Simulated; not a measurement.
# Hg4Cl4Se4Cu4, r2SCAN: a self-consistent calculation at fixed positions

Program: an electronic-structure code (development build), plane waves with its own PAW datasets. The cell is a known structure type with other elements put in, at an estimated volume. It was generated, and needn't be a real material.

## Input

Lengths are in Å, energies in eV and positions fractional. Keys for the starting density, mixing and convergence are left out.

```yaml
crystal:
  lattice:
    - [9.936047, 0.0, 0.0]
    - [0.0, 9.116878, 0.0]
    - [0.0, 0.0, 4.107856]
  atoms:
    - { symbol: Hg, position: [0.25, 0.22347, 0.5] }
    - { symbol: Hg, position: [0.75, 0.77653, 0.5] }
    - { symbol: Cl, position: [0.25, 0.9779, 0.0] }
    - { symbol: Cl, position: [0.75, 0.0221, 0.0] }
    - { symbol: Hg, position: [0.5, 0.5, 0.5] }
    - { symbol: Hg, position: [0.0, 0.5, 0.5] }
    - { symbol: Se, position: [0.4852, 0.2428, 0.5] }
    - { symbol: Se, position: [0.5148, 0.7572, 0.5] }
    - { symbol: Se, position: [0.9852, 0.7572, 0.5] }
    - { symbol: Se, position: [0.0148, 0.2428, 0.5] }
    - { symbol: Cl, position: [0.25, 0.5371, 0.0] }
    - { symbol: Cl, position: [0.75, 0.4629, 0.0] }
    - { symbol: Cu, position: [0.5758, 0.2064, 0.0] }
    - { symbol: Cu, position: [0.4242, 0.7936, 0.0] }
    - { symbol: Cu, position: [0.0758, 0.7936, 0.0] }
    - { symbol: Cu, position: [0.9242, 0.2064, 0.0] }
kpoints:
  mp_grid: { grid: [2, 2, 5], shift: [0.0, 0.5, 0.0] }
magnetization:
  spin_polarized: false
scf:
  occupations: { method: gaussian, width: 0.0178 }
  lower_state_search: "off"
hamiltonian:
  pseudopotentials: { kind: paw }
  xc: r2scan
basis:
  ecutwfc: 500
```

## Result

- Free energy: -108088.5010 eV per cell, -6755.5313 eV per atom (its zero depends on the PAW datasets)
- Energy extrapolated to zero smearing: -108088.5010 eV per cell
- Valence electrons: 248
- k-points at the start of the run: 6
- Spin: not polarised

Electrons near each atom are the smooth valence density's integral over a sphere (radii in Å: Hg 1.40, Cl 1.28, Se 1.40, Cu 1.40). The spheres may overlap, only waves up to 11 Å⁻¹ are summed, and the values aren't ionic charges.

| Atom | Electrons |
|---|---|
| Hg 1 | 18.75 |
| Hg 2 | 18.75 |
| Cl 3 | 6.24 |
| Cl 4 | 6.24 |
| Hg 5 | 18.72 |
| Hg 6 | 18.72 |
| Se 7 | 15.51 |
| Se 8 | 15.51 |
| Se 9 | 15.51 |
| Se 10 | 15.51 |
| Cl 11 | 6.17 |
| Cl 12 | 6.17 |
| Cu 13 | 18.60 |
| Cu 14 | 18.60 |
| Cu 15 | 18.60 |
| Cu 16 | 18.60 |

Long-wave Fourier components of the smooth valence density, as its integral over the cell times exp(-iG·r), in electrons:

| h k l | d, Å | Re | Im |
|---|---|---|---|
| 0 1 0 | 9.117 | -8.61 | 0.00 |
| 1 1 0 | 6.718 | -4.70 | 0.00 |
| 1 -1 0 | 6.718 | 4.70 | 0.00 |
| 2 0 0 | 4.968 | 71.1 | 0.00 |
| 0 2 0 | 4.558 | -88.7 | 0.00 |
| 2 1 0 | 4.362 | -23.9 | 0.00 |
| 2 -1 0 | 4.362 | -23.9 | 0.00 |
| 1 2 0 | 4.143 | 3.44 | 0.00 |
| 1 -2 0 | 4.143 | -3.44 | 0.00 |
| 0 0 1 | 4.108 | -27.3 | 0.00 |
| 0 1 1 | 3.745 | 39.3 | 0.00 |
| 0 1 -1 | 3.745 | 39.3 | 0.00 |
| 1 1 1 | 3.505 | 62.4 | 0.00 |
| 1 1 -1 | 3.505 | 62.4 | 0.00 |

This state isn't known to be the ground state.
